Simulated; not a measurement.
# C2Tl, a composed functional: a self-consistent calculation at fixed positions

Program: an electronic-structure code (development build), plane waves with its own PAW datasets. The cell is a known structure type with other elements put in, at an estimated volume. It was generated, and needn't be a real material.

## Input

Lengths are in Å, energies in eV and positions fractional. Keys for the starting density, mixing and convergence are left out.

```yaml
crystal:
  lattice:
    - [1.686956, 2.921893, 0.0]
    - [-1.686956, 2.921893, 0.0]
    - [0.0, 0.0, 4.237377]
  atoms:
    - { symbol: C, position: [0.3333, 0.3334, 0.5] }
    - { symbol: C, position: [0.6666, 0.6667, 0.5] }
    - { symbol: Tl, position: [0.0, 0.0, 0.0] }
kpoints:
  mp_grid: { grid: [6, 6, 4], shift: [0.0, 0.0, 0.5] }
magnetization:
  spin_polarized: false
scf:
  occupations: { method: gaussian, width: 0.0164 }
  lower_state_search: "off"
hamiltonian:
  pseudopotentials: { kind: paw }
  xc: { exchange: r2scan, correlation: pbe }
basis:
  ecutwfc: 500
```

## Result

- Free energy: -11952.4375 eV per cell, -3984.1458 eV per atom (its zero depends on the PAW datasets)
- Energy extrapolated to zero smearing: -11952.4372 eV per cell
- Valence electrons: 21
- k-points at the start of the run: 26
- Spin: not polarised

Electrons near each atom are the smooth valence density's integral over a sphere (radii in Å: C 1.06, Tl 1.40). The spheres may overlap, only waves up to 11 Å⁻¹ are summed, and the values aren't ionic charges.

| Atom | Electrons |
|---|---|
| C 1 | 3.35 |
| C 2 | 3.35 |
| Tl 3 | 11.27 |

Long-wave Fourier components of the smooth valence density, as its integral over the cell times exp(-iG·r), in electrons:

| h k l | d, Å | Re | Im |
|---|---|---|---|
| 0 0 1 | 4.237 | 3.27 | 0.00 |
| 0 1 0 | 2.922 | 4.56 | 0.00 |
| 1 0 0 | 2.922 | 4.56 | 0.00 |
| 1 1 0 | 2.922 | 4.56 | 0.00 |
| 0 1 1 | 2.405 | 6.90 | 0.00 |
| 0 1 -1 | 2.405 | 6.90 | 0.00 |
| 1 0 1 | 2.405 | 6.90 | 0.00 |
| 1 0 -1 | 2.405 | 6.90 | 0.00 |
| 1 1 1 | 2.405 | 6.90 | 0.00 |
| 1 1 -1 | 2.405 | 6.90 | 0.00 |
| 0 0 2 | 2.119 | 6.56 | 0.00 |
| 0 1 2 | 1.715 | 2.13 | 0.00 |
| 0 1 -2 | 1.715 | 2.13 | 0.00 |
| 1 0 2 | 1.715 | 2.13 | 0.00 |

This state isn't known to be the ground state.
